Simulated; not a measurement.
# AlB2Fe2, a composed functional: a self-consistent calculation at fixed positions

Program: an electronic-structure code (development build), plane waves with its own PAW datasets. The cell matches entry 1530233 of the Crystallography Open Database, at 1.007 times its volume per atom.

## Input

Lengths are in Å, energies in eV and positions fractional. Keys for the starting density, mixing and convergence are left out.

```yaml
crystal:
  lattice:
    - [2.92959, 0.0, 0.0]
    - [1.464795, -5.535452, 0.0]
    - [0.0, 0.0, -2.881482]
  atoms:
    - { symbol: Al, position: [0.0, 0.0, 0.0] }
    - { symbol: B, position: [0.22, 0.56, 0.0] }
    - { symbol: B, position: [0.78, 0.44, 0.0] }
    - { symbol: Fe, position: [0.352, 0.296, 0.5], spin: -4.0 }
    - { symbol: Fe, position: [0.648, 0.704, 0.5], spin: 4.0 }
kpoints:
  mp_grid: { grid: [6, 3, 6], shift: [0, 0, 0] }
magnetization:
  spin_polarized: true
scf:
  occupations: { method: fermi_dirac }
hamiltonian:
  pseudopotentials: { kind: paw }
  xc: { exchange: pbesol, correlation: pbesol, exx: { coeff: 0.321 } }
basis:
  ecutwfc: 420
```

## Result

- Free energy: -9756.1253 eV per cell, -1951.2251 eV per atom (its zero depends on the PAW datasets)
- Energy extrapolated to zero smearing: -9756.1230 eV per cell
- Valence electrons: 41
- k-points at the start of the run: 40
- Spin: collinear
- Total spin moment of the cell: about -3.4 μB

Electrons near each atom are the smooth valence density's integral over a sphere (radii in Å: Al 1.40, B 1.15, Fe 1.40). The spheres may overlap, only waves up to 11 Å⁻¹ are summed, and the values aren't ionic charges. The spin moments are the program's own, from other spheres that don't overlap.

| Atom | Electrons | Spin moment, μB |
|---|---|---|
| Al 1 | 2.42 | 0.09 |
| B 2 | 3.70 | 0.04 |
| B 3 | 3.70 | 0.04 |
| Fe 4 | 16.44 | -1.94 |
| Fe 5 | 16.44 | -1.93 |

Long-wave Fourier components of the smooth valence density, as its integral over the cell times exp(-iG·r), in electrons:

| h k l | d, Å | Re | Im |
|---|---|---|---|
| 0 1 0 | 5.535 | -10.7 | 0.00 |
| 0 0 1 | 2.881 | -19.3 | 0.00 |
| 1 0 0 | 2.832 | -12.4 | 0.00 |
| 1 1 0 | 2.832 | -12.4 | 0.00 |
| 0 2 0 | 2.768 | -16.1 | 0.00 |
| 0 1 1 | 2.556 | 4.06 | 0.00 |
| 0 1 -1 | 2.556 | 4.07 | 0.00 |
| 1 2 0 | 2.295 | 17.0 | 0.00 |
| 1 -1 0 | 2.295 | 17.0 | 0.00 |
| 1 0 1 | 2.020 | 10.1 | 0.00 |
| 1 0 -1 | 2.020 | 10.1 | 0.00 |
| 1 1 1 | 2.020 | 10.1 | 0.00 |
| 1 1 -1 | 2.020 | 10.1 | 0.00 |
| 0 2 1 | 1.996 | 14.6 | 0.00 |

This state isn't known to be the ground state.
